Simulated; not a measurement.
# F6MnSr2Mo, r2SCAN: a self-consistent calculation at fixed positions

Program: an electronic-structure code (development build), plane waves with its own PAW datasets. The cell is a known structure type with other elements put in, at an estimated volume. It was generated, and needn't be a real material.

## Input

Lengths are in Å, energies in eV and positions fractional. Keys for the starting density, mixing and convergence are left out.

```yaml
crystal:
  lattice:
    - [0.0, 4.12782911, 4.12782911]
    - [4.12782911, 0.0, 4.12782911]
    - [4.12782911, 4.12782911, 0.0]
  atoms:
    - { symbol: F, position: [0.75, 0.25, 0.25] }
    - { symbol: F, position: [0.25, 0.75, 0.25] }
    - { symbol: F, position: [0.25, 0.75, 0.75] }
    - { symbol: F, position: [0.75, 0.25, 0.75] }
    - { symbol: F, position: [0.25, 0.25, 0.75] }
    - { symbol: F, position: [0.75, 0.75, 0.25] }
    - { symbol: Mn, position: [0.5, 0.5, 0.5] }
    - { symbol: Sr, position: [0.25, 0.25, 0.25] }
    - { symbol: Sr, position: [0.75, 0.75, 0.75] }
    - { symbol: Mo, position: [0.0, 0.0, 0.0] }
kpoints:
  mp_grid: { grid: [4, 4, 4], shift: [0.0, 0.0, 0.0] }
magnetization:
  spin_polarized: false
scf:
  occupations: { method: fermi_dirac }
  lower_state_search: "off"
hamiltonian:
  pseudopotentials: { kind: paw }
  xc: r2scan
basis:
  ecutwfc: 500
```

## Result

- Free energy: -20843.1304 eV per cell, -2084.3130 eV per atom (its zero depends on the PAW datasets)
- Energy extrapolated to zero smearing: -20842.9815 eV per cell
- Valence electrons: 91
- k-points at the start of the run: 8
- Spin: not polarised

Electrons near each atom are the smooth valence density's integral over a sphere (radii in Å: F 0.96, Mn 1.40, Sr 1.40, Mo 1.40). The spheres may overlap, only waves up to 11 Å⁻¹ are summed, and the values aren't ionic charges.

| Atom | Electrons |
|---|---|
| F 1 | 6.78 |
| F 2 | 6.78 |
| F 3 | 6.78 |
| F 4 | 6.78 |
| F 5 | 6.78 |
| F 6 | 6.78 |
| Mn 7 | 14.76 |
| Sr 8 | 7.95 |
| Sr 9 | 7.95 |
| Mo 10 | 13.19 |

Long-wave Fourier components of the smooth valence density, as its integral over the cell times exp(-iG·r), in electrons:

| h k l | d, Å | Re | Im |
|---|---|---|---|
| 0 0 1 | 4.766 | -1.89 | 0.00 |
| 0 1 0 | 4.766 | -1.89 | 0.00 |
| 1 0 0 | 4.766 | -1.89 | 0.00 |
| 1 1 1 | 4.766 | -1.89 | 0.00 |
| 0 1 1 | 4.128 | 22.3 | 0.00 |
| 1 0 1 | 4.128 | 22.3 | 0.00 |
| 1 1 0 | 4.128 | 22.3 | 0.00 |
| 0 1 -1 | 2.919 | 16.1 | 0.00 |
| 1 0 -1 | 2.919 | 16.1 | 0.00 |
| 1 1 2 | 2.919 | 16.1 | 0.00 |
| 1 2 1 | 2.919 | 16.1 | 0.00 |
| 1 -1 0 | 2.919 | 16.1 | 0.00 |
| 2 1 1 | 2.919 | 16.1 | 0.00 |
| 0 1 2 | 2.489 | -2.96 | 0.00 |

This state isn't known to be the ground state.
